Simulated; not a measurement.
# La3I3Au3, r2SCAN: a self-consistent calculation at fixed positions

Program: an electronic-structure code (development build), plane waves with its own PAW datasets. The cell is a known structure type with other elements put in, then strained and with its atoms displaced. It was generated, and needn't be a real material.

## Input

Lengths are in Å, energies in eV and positions fractional. Keys for the starting density, mixing and convergence are left out.

```yaml
crystal:
  lattice:
    - [8.580722, -0.096414, -0.078183]
    - [-4.373858, 7.538665, 0.099318]
    - [-0.04266, 0.037946, 4.770675]
  atoms:
    - { symbol: La, position: [0.661039, 0.093071, 0.061855] }
    - { symbol: La, position: [0.439602, 0.428883, 0.970583] }
    - { symbol: La, position: [0.06436, 0.614768, 0.92968] }
    - { symbol: I, position: [0.172869, 0.979716, 0.603471] }
    - { symbol: I, position: [0.741096, 0.722338, 0.522984] }
    - { symbol: I, position: [0.976269, 0.226832, 0.441839] }
    - { symbol: Au, position: [0.343569, 0.649426, 0.488191] }
    - { symbol: Au, position: [0.650169, 0.31452, 0.475149] }
    - { symbol: Au, position: [0.922831, 0.906919, 0.07251] }
kpoints:
  mp_grid: { grid: [3, 3, 4], shift: [0.5, 0.5, 0.0] }
magnetization:
  spin_polarized: false
scf:
  occupations: { method: fermi_dirac }
  lower_state_search: "off"
hamiltonian:
  pseudopotentials: { kind: paw }
  xc: r2scan
basis:
  ecutwfc: 500
```

## Result

- Free energy: -80872.1590 eV per cell, -8985.7954 eV per atom (its zero depends on the PAW datasets)
- Energy extrapolated to zero smearing: -80872.0409 eV per cell
- Valence electrons: 141
- k-points at the start of the run: 19
- Spin: not polarised

Electrons near each atom are the smooth valence density's integral over a sphere (radii in Å: La 1.40, I 1.40, Au 1.40). The spheres may overlap, only waves up to 11 Å⁻¹ are summed, and the values aren't ionic charges.

| Atom | Electrons |
|---|---|
| La 1 | 8.16 |
| La 2 | 8.05 |
| La 3 | 8.07 |
| I 4 | 15.12 |
| I 5 | 15.15 |
| I 6 | 15.14 |
| Au 7 | 17.80 |
| Au 8 | 17.85 |
| Au 9 | 17.91 |

Long-wave Fourier components of the smooth valence density, as its integral over the cell times exp(-iG·r), in electrons:

| h k l | d, Å | Re | Im |
|---|---|---|---|
| 1 -1 0 | 7.516 | 15.2 | -0.87 |
| 0 1 0 | 7.488 | 4.85 | 6.72 |
| 1 0 0 | 7.373 | 12.1 | 12.6 |
| 0 0 1 | 4.770 | -34.4 | -3.49 |
| 1 -2 0 | 4.357 | 19.1 | -31.5 |
| 2 -1 0 | 4.289 | 22.3 | 12.0 |
| 1 1 0 | 4.274 | 37.4 | 7.62 |
| 1 -1 -1 | 4.071 | -6.78 | -3.66 |
| 0 1 1 | 4.052 | 3.45 | 2.86 |
| 1 0 -1 | 4.019 | -3.75 | 4.05 |
| 0 1 -1 | 3.995 | 18.2 | 6.80 |
| 1 0 1 | 3.991 | 21.8 | -0.38 |
| 1 -1 1 | 3.985 | 17.2 | -2.82 |
| 2 -2 0 | 3.758 | 0.10 | -11.8 |

This state isn't known to be the ground state.
